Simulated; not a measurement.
# La2Al8Co2, r2SCAN: a self-consistent calculation at fixed positions

Program: an electronic-structure code (development build), plane waves with its own PAW datasets. The cell is disordered. It was generated, and needn't be a real material.

## Input

Lengths are in Å, energies in eV and positions fractional. Keys for the starting density, mixing and convergence are left out.

```yaml
crystal:
  lattice:
    - [6.788424, 0.441009, 0.376247]
    - [-0.758167, 5.996635, 0.533995]
    - [-0.007367, -0.765399, 5.602147]
  atoms:
    - { symbol: La, position: [0.319255, 0.505993, 0.643746] }
    - { symbol: La, position: [0.405526, 0.997136, 0.38077] }
    - { symbol: Al, position: [0.764895, 0.762477, 0.23398] }
    - { symbol: Al, position: [0.163531, 0.859318, 0.962155] }
    - { symbol: Al, position: [0.909473, 0.523881, 0.909412] }
    - { symbol: Al, position: [0.980679, 0.486442, 0.337963] }
    - { symbol: Co, position: [0.019675, 0.106086, 0.637176] }
    - { symbol: Co, position: [0.508992, 0.18014, 0.917056] }
    - { symbol: Al, position: [0.801933, 0.159038, 0.162374] }
    - { symbol: Al, position: [0.717774, 0.313832, 0.582576] }
    - { symbol: Al, position: [0.15006, 0.253361, 0.045883] }
    - { symbol: Al, position: [0.63872, 0.807889, 0.840264] }
kpoints:
  mp_grid: { grid: [3, 3, 3], shift: [0.5, 0.5, 0.0] }
magnetization:
  spin_polarized: false
scf:
  occupations: { method: fermi_dirac }
  lower_state_search: "off"
hamiltonian:
  pseudopotentials: { kind: paw }
  xc: r2scan
basis:
  ecutwfc: 500
```

## Result

- Free energy: -27110.7022 eV per cell, -2259.2252 eV per atom (its zero depends on the PAW datasets)
- Energy extrapolated to zero smearing: -27110.5438 eV per cell
- Valence electrons: 80
- k-points at the start of the run: 14
- Spin: not polarised

Electrons near each atom are the smooth valence density's integral over a sphere (radii in Å: La 1.40, Al 1.40, Co 1.39). The spheres may overlap, only waves up to 11 Å⁻¹ are summed, and the values aren't ionic charges.

| Atom | Electrons |
|---|---|
| La 1 | 8.42 |
| La 2 | 8.37 |
| Al 3 | 2.34 |
| Al 4 | 2.15 |
| Al 5 | 2.39 |
| Al 6 | 2.51 |
| Co 7 | 16.39 |
| Co 8 | 16.67 |
| Al 9 | 2.42 |
| Al 10 | 2.38 |
| Al 11 | 2.50 |
| Al 12 | 2.09 |

Long-wave Fourier components of the smooth valence density, as the integral over the cell of the density times exp(-iG·r), in electrons:

| h k l | d, Å | Re | Im |
|---|---|---|---|
| 1 0 0 | 6.796 | -5.50 | -7.98 |
| 0 1 0 | 6.053 | 17.4 | -23.5 |
| 0 0 1 | 5.643 | -2.41 | 18.6 |
| 1 -1 0 | 4.646 | 0.56 | -2.80 |
| 1 0 1 | 4.434 | -10.8 | 9.95 |
| 1 1 0 | 4.404 | -0.11 | 3.24 |
| 1 0 -1 | 4.254 | -18.6 | 3.30 |
| 0 1 -1 | 4.221 | -13.7 | -7.07 |
| 0 1 1 | 4.040 | 10.9 | -1.74 |
| 1 -1 1 | 3.702 | -14.6 | -5.47 |
| 1 -1 -1 | 3.481 | -6.25 | -25.0 |
| 1 1 -1 | 3.480 | -6.00 | 5.89 |
| 1 1 1 | 3.464 | -13.7 | 25.7 |
| 2 0 0 | 3.398 | 23.3 | 2.12 |

This state isn't known to be the ground state. Spin polarisation was switched off, and a magnetic state may lie much lower.
